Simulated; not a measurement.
# F6AuO2, BLYP: a self-consistent calculation at fixed positions

Program: an electronic-structure code (development build), plane waves with its own PAW datasets. The cell matches entry 4331415 of the Crystallography Open Database, at 1.035 times its volume per atom.

## Input

Lengths are in Å, energies in eV and positions fractional. Keys for the starting density, mixing and convergence are left out.

```yaml
crystal:
  lattice:
    - [5.022742, 0.0, 0.0]
    - [-1.055747, 4.936396, 0.0]
    - [-0.061414, -1.036236, 4.985612]
  atoms:
    - { symbol: F, position: [0.0836, 0.7671, 0.6794] }
    - { symbol: F, position: [0.9164, 0.2329, 0.3206] }
    - { symbol: F, position: [0.3057, 0.9531, 0.2026] }
    - { symbol: F, position: [0.6943, 0.0469, 0.7974] }
    - { symbol: Au, position: [0.0, 0.0, 0.0] }
    - { symbol: O, position: [0.5392, 0.4276, 0.5536] }
    - { symbol: O, position: [0.4608, 0.5724, 0.4464] }
    - { symbol: F, position: [0.2282, 0.3219, 0.9101] }
    - { symbol: F, position: [0.7718, 0.6781, 0.0899] }
kpoints:
  mp_grid: { grid: [4, 4, 4], shift: [0.0, 0.0, 0.0] }
magnetization:
  spin_polarized: false
scf:
  occupations: { method: cold, width: 0.1788 }
  lower_state_search: "off"
hamiltonian:
  pseudopotentials: { kind: paw }
  xc: blyp
basis:
  ecutwfc: 420
```

## Result

- Free energy: -19163.4398 eV per cell, -2129.2711 eV per atom (its zero depends on the PAW datasets)
- Energy extrapolated to zero smearing: -19163.4120 eV per cell
- Valence electrons: 73
- k-points at the start of the run: 36
- Spin: not polarised

Electrons near each atom are the smooth valence density's integral over a sphere (radii in Å: F 0.96, Au 1.40, O 0.95). The spheres may overlap, only waves up to 11 Å⁻¹ are summed, and the values aren't ionic charges.

| Atom | Electrons |
|---|---|
| F 1 | 6.64 |
| F 2 | 6.64 |
| F 3 | 6.65 |
| F 4 | 6.65 |
| Au 5 | 18.59 |
| O 6 | 6.04 |
| O 7 | 6.04 |
| F 8 | 6.63 |
| F 9 | 6.63 |

Long-wave Fourier components of the smooth valence density, as its integral over the cell times exp(-iG·r), in electrons:

| h k l | d, Å | Re | Im |
|---|---|---|---|
| 0 0 1 | 4.986 | 14.7 | 0.00 |
| 1 0 0 | 4.904 | 13.7 | 0.00 |
| 0 1 0 | 4.833 | 14.0 | 0.00 |
| 0 1 -1 | 3.888 | 20.0 | 0.00 |
| 1 -1 0 | 3.887 | 18.4 | 0.00 |
| 1 0 -1 | 3.597 | 16.7 | 0.00 |
| 1 0 1 | 3.403 | 16.5 | 0.00 |
| 1 -1 1 | 3.261 | 13.0 | 0.00 |
| 0 1 1 | 3.163 | 17.1 | 0.00 |
| 1 1 0 | 3.122 | 15.2 | 0.00 |
| 1 -1 -1 | 2.902 | 13.4 | 0.00 |
| 1 1 -1 | 2.870 | 12.2 | 0.00 |
| 0 0 2 | 2.493 | 5.06 | 0.00 |
| 1 1 1 | 2.467 | -25.6 | 0.00 |

This state isn't known to be the ground state.
